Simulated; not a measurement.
# Fe2Br2O2, PBEsol +U: a self-consistent calculation at fixed positions

Program: an electronic-structure code (development build), plane waves with its own PAW datasets. The cell is a known structure type with other elements put in, then strained and with its atoms displaced. It was generated, and needn't be a real material.

## Input

Lengths are in Å, energies in eV and positions fractional. Keys for the starting density, mixing and convergence are left out.

```yaml
crystal:
  lattice:
    - [3.871097, -0.007593, 0.010079]
    - [-0.015491, 7.873361, -0.004688]
    - [0.00887, -0.002022, 3.38923]
  atoms:
    - { symbol: Fe, position: [0.973309, 0.09612, 0.509531], spin: 4, spin_axis: [0.44862, -0.00141, 0.89372] }
    - { symbol: Fe, position: [0.495746, 0.90551, 0.018335], spin: 4, spin_axis: [0.4458, -0.00034, -0.89513] }
    - { symbol: Br, position: [0.999771, 0.30367, 0.009073] }
    - { symbol: Br, position: [0.500529, 0.695998, 0.483562] }
    - { symbol: O, position: [0.008027, 0.920489, 0.984593] }
    - { symbol: O, position: [0.50684, 0.080221, 0.527498] }
kpoints:
  mp_grid: { grid: [5, 3, 5], shift: [0.0, 0.5, 0.5] }
magnetization:
  noncollinear: true
  spin_orbit: false
scf:
  occupations: { method: fermi_dirac, width: 0.0153 }
hamiltonian:
  pseudopotentials: { kind: paw }
  xc: pbesol
  hubbard:
    projectors: all-electron-ortho-atomic
    sites: [{ species: Fe, l: d, u_eff: 6.92 }]
basis:
  ecutwfc: 420
```

## Result

- Free energy: -15485.5503 eV per cell, -2580.9251 eV per atom (its zero depends on the PAW datasets)
- Energy extrapolated to zero smearing: -15485.5503 eV per cell
- Valence electrons: 58
- k-points at the start of the run: 75
- Spin: spinor wavefunctions
- Total spin moment of the cell: about (0.0, 0.0, 0.0) μB

Electrons near each atom are the smooth valence density's integral over a sphere (radii in Å: Fe 1.40, Br 1.40, O 0.95). The spheres may overlap, only waves up to 11 Å⁻¹ are summed, and the values aren't ionic charges. The spin moments are the program's own, under a smooth weight round each atom that overlaps its neighbours', so an atom can show some of a neighbour's spin and they needn't add up to the total.

| Atom | Electrons | Spin moment (x, y, z), μB |
|---|---|---|
| Fe 1 | 15.88 | 0.00, 0.00, 3.94 |
| Fe 2 | 15.77 | 0.01, 0.00, -3.96 |
| Br 3 | 6.23 | 0.00, 0.00, 0.24 |
| Br 4 | 6.23 | 0.00, 0.00, -0.25 |
| O 5 | 5.72 | 0.00, 0.00, -0.24 |
| O 6 | 5.74 | 0.00, 0.00, 0.29 |

Eigenvalues of the Hubbard occupation matrices (spin and orbital together):

- Fe 1 3d: 0.05 0.09 0.10 0.26 0.39 0.99 1.00 1.00 1.00 1.00
- Fe 2 3d: 0.05 0.08 0.10 0.25 0.40 0.99 1.00 1.00 1.00 1.00

Long-wave Fourier components of the smooth valence density, as its integral over the cell times exp(-iG·r), in electrons:

| h k l | d, Å | Re | Im |
|---|---|---|---|
| 0 1 0 | 7.873 | 30.7 | -0.15 |
| 0 2 0 | 3.937 | 8.02 | -0.13 |
| 1 0 0 | 3.871 | -0.16 | 1.75 |
| 1 -1 0 | 3.479 | -1.71 | 16.9 |
| 1 1 0 | 3.469 | 1.35 | -14.1 |
| 0 0 1 | 3.389 | 0.00 | 0.07 |
| 0 1 -1 | 3.114 | -1.36 | 10.6 |
| 0 1 1 | 3.112 | 1.50 | 12.0 |
| 1 -2 0 | 2.766 | -2.50 | 10.2 |
| 1 2 0 | 2.755 | 2.04 | -9.15 |
| 0 3 0 | 2.624 | -0.54 | 0.07 |
| 0 2 -1 | 2.570 | -1.64 | 27.4 |
| 0 2 1 | 2.567 | 2.06 | 28.6 |
| 1 0 1 | 2.557 | -8.23 | -0.78 |

This state isn't known to be the ground state.
